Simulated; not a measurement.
# SiCs2F6, PBE: a self-consistent calculation at fixed positions

Program: an electronic-structure code (development build), plane waves with its own PAW datasets. The cell matches entry 1010285 of the Crystallography Open Database, at 0.982 times its volume per atom.

## Input

Lengths are in Å, energies in eV and positions fractional. Keys for the starting density, mixing and convergence are left out.

```yaml
crystal:
  lattice:
    - [0.0, 4.418685, 4.418685]
    - [4.418685, 0.0, 4.418685]
    - [4.418685, 4.418685, 0.0]
  atoms:
    - { symbol: Si, position: [0.0, 0.0, 0.0] }
    - { symbol: Cs, position: [0.25, 0.25, 0.25] }
    - { symbol: Cs, position: [0.75, 0.75, 0.75] }
    - { symbol: F, position: [0.79, 0.21, 0.21] }
    - { symbol: F, position: [0.21, 0.79, 0.21] }
    - { symbol: F, position: [0.21, 0.79, 0.79] }
    - { symbol: F, position: [0.79, 0.21, 0.79] }
    - { symbol: F, position: [0.21, 0.21, 0.79] }
    - { symbol: F, position: [0.79, 0.79, 0.21] }
kpoints:
  mp_grid: { grid: [4, 4, 4], shift: [0.0, 0.0, 0.0] }
magnetization:
  spin_polarized: false
scf:
  occupations: { method: fermi_dirac }
  lower_state_search: "off"
hamiltonian:
  pseudopotentials: { kind: paw }
  xc: pbe
basis:
  ecutwfc: 420
```

## Result

- Free energy: -16838.0949 eV per cell, -1870.8994 eV per atom (its zero depends on the PAW datasets)
- Energy extrapolated to zero smearing: -16838.0949 eV per cell
- Valence electrons: 64
- k-points at the start of the run: 8
- Spin: not polarised

Electrons near each atom are the smooth valence density's integral over a sphere (radii in Å: Si 1.40, Cs 1.40, F 0.96). The spheres may overlap, only waves up to 11 Å⁻¹ are summed, and the values aren't ionic charges.

| Atom | Electrons |
|---|---|
| Si 1 | 4.86 |
| Cs 2 | 6.70 |
| Cs 3 | 6.70 |
| F 4 | 6.70 |
| F 5 | 6.70 |
| F 6 | 6.70 |
| F 7 | 6.70 |
| F 8 | 6.70 |
| F 9 | 6.70 |

Long-wave Fourier components of the smooth valence density, as its integral over the cell times exp(-iG·r), in electrons:

| h k l | d, Å | Re | Im |
|---|---|---|---|
| 0 0 1 | 5.102 | 11.9 | 0.00 |
| 0 1 0 | 5.102 | 11.9 | 0.00 |
| 1 0 0 | 5.102 | 11.9 | 0.00 |
| 1 1 1 | 5.102 | 11.9 | 0.00 |
| 0 1 1 | 4.419 | 5.59 | 0.00 |
| 1 0 1 | 4.419 | 5.59 | 0.00 |
| 1 1 0 | 4.419 | 5.59 | 0.00 |
| 0 1 -1 | 3.124 | -1.03 | 0.00 |
| 1 0 -1 | 3.124 | -1.03 | 0.00 |
| 1 1 2 | 3.124 | -1.03 | 0.00 |
| 1 2 1 | 3.124 | -1.03 | 0.00 |
| 1 -1 0 | 3.124 | -1.03 | 0.00 |
| 2 1 1 | 3.124 | -1.03 | 0.00 |
| 0 1 2 | 2.665 | -1.42 | 0.00 |

This state isn't known to be the ground state.
